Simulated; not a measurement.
# NiI2, HSE06: a self-consistent calculation at fixed positions

Program: an electronic-structure code (development build), plane waves with its own PAW datasets. The cell is strained, with displaced atoms. It was generated, and needn't be a real material.

## Input

Lengths are in Å, energies in eV and positions fractional. Keys for the starting density, mixing and convergence are left out.

```yaml
crystal:
  lattice:
    - [1.960853, 3.513893, -0.037311]
    - [-1.934093, 3.498443, 0.061842]
    - [-2.109745, 1.184809, 6.706525]
  atoms:
    - { symbol: Ni, position: [0.987094, 0.998574, 0.004411] }
    - { symbol: I, position: [0.258092, 0.496389, 0.755156] }
    - { symbol: I, position: [0.755609, 0.493092, 0.251587] }
kpoints:
  mp_grid: { grid: [3, 4, 2], shift: [0, 0, 0] }
magnetization:
  spin_polarized: false
scf:
  occupations: { method: gaussian, width: 0.133 }
hamiltonian:
  pseudopotentials: { kind: paw }
  xc: hse06
basis:
  ecutwfc: 420
```

## Result

The hybrid ran on the mesh above. Its free energy and density were then corrected to a 5×6×3 mesh, by adding the change that a PBE run showed between the two meshes.

- Free energy: -20872.7781 eV per cell, -6957.5927 eV per atom (its zero depends on the PAW datasets)
- Valence electrons: 52
- k-points at the start of the run: 14
- Spin: not polarised

Electrons near each atom are the smooth valence density's integral over a sphere (radii in Å: Ni 1.38, I 1.40). The spheres may overlap, only waves up to 11 Å⁻¹ are summed, and the values aren't ionic charges.

| Atom | Electrons |
|---|---|
| Ni 1 | 17.11 |
| I 2 | 15.06 |
| I 3 | 15.05 |

Long-wave Fourier components of the smooth valence density, as its integral over the cell times exp(-iG·r), in electrons:

| h k l | d, Å | Re | Im |
|---|---|---|---|
| 0 0 1 | 6.646 | 17.1 | -0.47 |
| 1 1 0 | 3.449 | 14.7 | 1.28 |
| 0 1 1 | 3.369 | 13.8 | -0.27 |
| 1 0 0 | 3.342 | 14.0 | 1.16 |
| 0 0 2 | 3.323 | -7.76 | 0.15 |
| 1 1 1 | 3.315 | -7.75 | 1.58 |
| 1 0 -1 | 3.271 | -7.67 | 2.02 |
| 0 1 0 | 3.165 | -7.23 | -0.58 |
| 0 1 2 | 2.868 | 32.5 | -0.80 |
| 1 1 -1 | 2.858 | 32.3 | 1.78 |
| 1 0 1 | 2.765 | 31.8 | -0.49 |
| 1 0 -2 | 2.647 | 12.3 | 1.74 |
| 1 1 2 | 2.643 | 11.9 | 0.49 |
| 0 1 -1 | 2.525 | 12.3 | 0.45 |

This state isn't known to be the ground state.
